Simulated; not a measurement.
# Ce3TlBi2O4Cl2Hf2, r2SCAN: a self-consistent calculation at fixed positions

Program: an electronic-structure code (development build), plane waves with its own PAW datasets. The cell is a stack of two films. It was generated, and needn't be a real material.

## Input

Lengths are in Å, energies in eV and positions fractional. Keys for the starting density, mixing and convergence are left out.

```yaml
crystal:
  lattice:
    - [5.315048, 0.034078, 0.038347]
    - [-0.033704, -5.331912, -0.000478]
    - [0.085364, 0.001076, 11.829147]
  atoms:
    - { symbol: Ce, position: [0.427583, 0.676887, 0.106114], spin: 1.0 }
    - { symbol: Ce, position: [0.935919, 0.194044, 0.103154], spin: 1.0 }
    - { symbol: Ce, position: [0.44505, 0.177191, 0.306044], spin: 1.0 }
    - { symbol: Tl, position: [0.926133, 0.70766, 0.293317], spin: 0.0 }
    - { symbol: Bi, position: [0.252214, 0.36884, 0.520583], spin: 0.0 }
    - { symbol: Bi, position: [0.259847, 0.843782, 0.696088], spin: 0.0 }
    - { symbol: O, position: [0.495591, 0.629208, 0.618119], spin: 0.0 }
    - { symbol: O, position: [0.003816, 0.107249, 0.609734], spin: 0.0 }
    - { symbol: O, position: [0.99766, 0.606547, 0.612349], spin: 0.0 }
    - { symbol: O, position: [0.478561, 0.129036, 0.616235], spin: 0.0 }
    - { symbol: Cl, position: [0.242484, 0.347879, 0.897999], spin: 0.0 }
    - { symbol: Cl, position: [0.739208, 0.852529, 0.88175], spin: 0.0 }
    - { symbol: Hf, position: [0.772667, 0.349464, 0.737859], spin: 0.0 }
    - { symbol: Hf, position: [0.749547, 0.852451, 0.490747], spin: 0.0 }
kpoints:
  mp_grid: { grid: [4, 4, 2], shift: [0.0, 0.5, 0.0] }
magnetization:
  spin_polarized: true
scf:
  occupations: { method: fermi_dirac }
hamiltonian:
  pseudopotentials: { kind: paw }
  xc: r2scan
basis:
  ecutwfc: 500
```

## Result

- Free energy: -91959.0683 eV per cell, -6568.5049 eV per atom (its zero depends on the PAW datasets)
- Energy extrapolated to zero smearing: -91958.8969 eV per cell
- Valence electrons: 169
- k-points at the start of the run: 16
- Spin: collinear
- Total spin moment of the cell: about 7.5 μB

Electrons near each atom are the smooth valence density's integral over a sphere (radii in Å: Ce 1.40, Tl 1.40, Bi 1.40, O 0.95, Cl 1.28, Hf 1.40). The spheres may overlap, only waves up to 11 Å⁻¹ are summed, and the values aren't ionic charges. The spin moments are the program's own, from other spheres that don't overlap.

| Atom | Electrons | Spin moment, μB |
|---|---|---|
| Ce 1 | 9.32 | 1.37 |
| Ce 2 | 9.32 | 1.33 |
| Ce 3 | 9.43 | 1.27 |
| Tl 4 | 11.50 | -0.01 |
| Bi 5 | 13.00 | 0.01 |
| Bi 6 | 13.17 | 0.00 |
| O 7 | 5.84 | 0.01 |
| O 8 | 5.74 | 0.00 |
| O 9 | 5.78 | 0.02 |
| O 10 | 5.77 | 0.01 |
| Cl 11 | 6.20 | 0.03 |
| Cl 12 | 6.18 | 0.02 |
| Hf 13 | 23.66 | 0.59 |
| Hf 14 | 23.76 | 0.22 |

Long-wave Fourier components of the smooth valence density, as its integral over the cell times exp(-iG·r), in electrons:

| h k l | d, Å | Re | Im |
|---|---|---|---|
| 0 0 1 | 11.828 | -42.9 | 26.6 |
| 0 0 2 | 5.914 | -4.13 | -28.2 |
| 0 1 0 | 5.332 | -0.74 | 2.80 |
| 1 0 0 | 5.314 | 3.63 | 21.3 |
| 1 0 1 | 4.874 | -6.11 | -8.22 |
| 0 1 -1 | 4.861 | -20.7 | -3.20 |
| 0 1 1 | 4.861 | 5.14 | -20.1 |
| 1 0 -1 | 4.822 | 6.54 | -9.12 |
| 1 0 2 | 3.982 | -13.6 | -4.31 |
| 0 1 -2 | 3.960 | 14.1 | 11.2 |
| 0 1 2 | 3.960 | 9.98 | 17.3 |
| 0 0 3 | 3.943 | -2.50 | -2.47 |
| 1 0 -2 | 3.925 | 6.31 | -4.18 |
| 1 -1 0 | 3.788 | 5.35 | 7.30 |

This state isn't known to be the ground state. An open f shell has many self-consistent states, and a run often ends in a higher one.
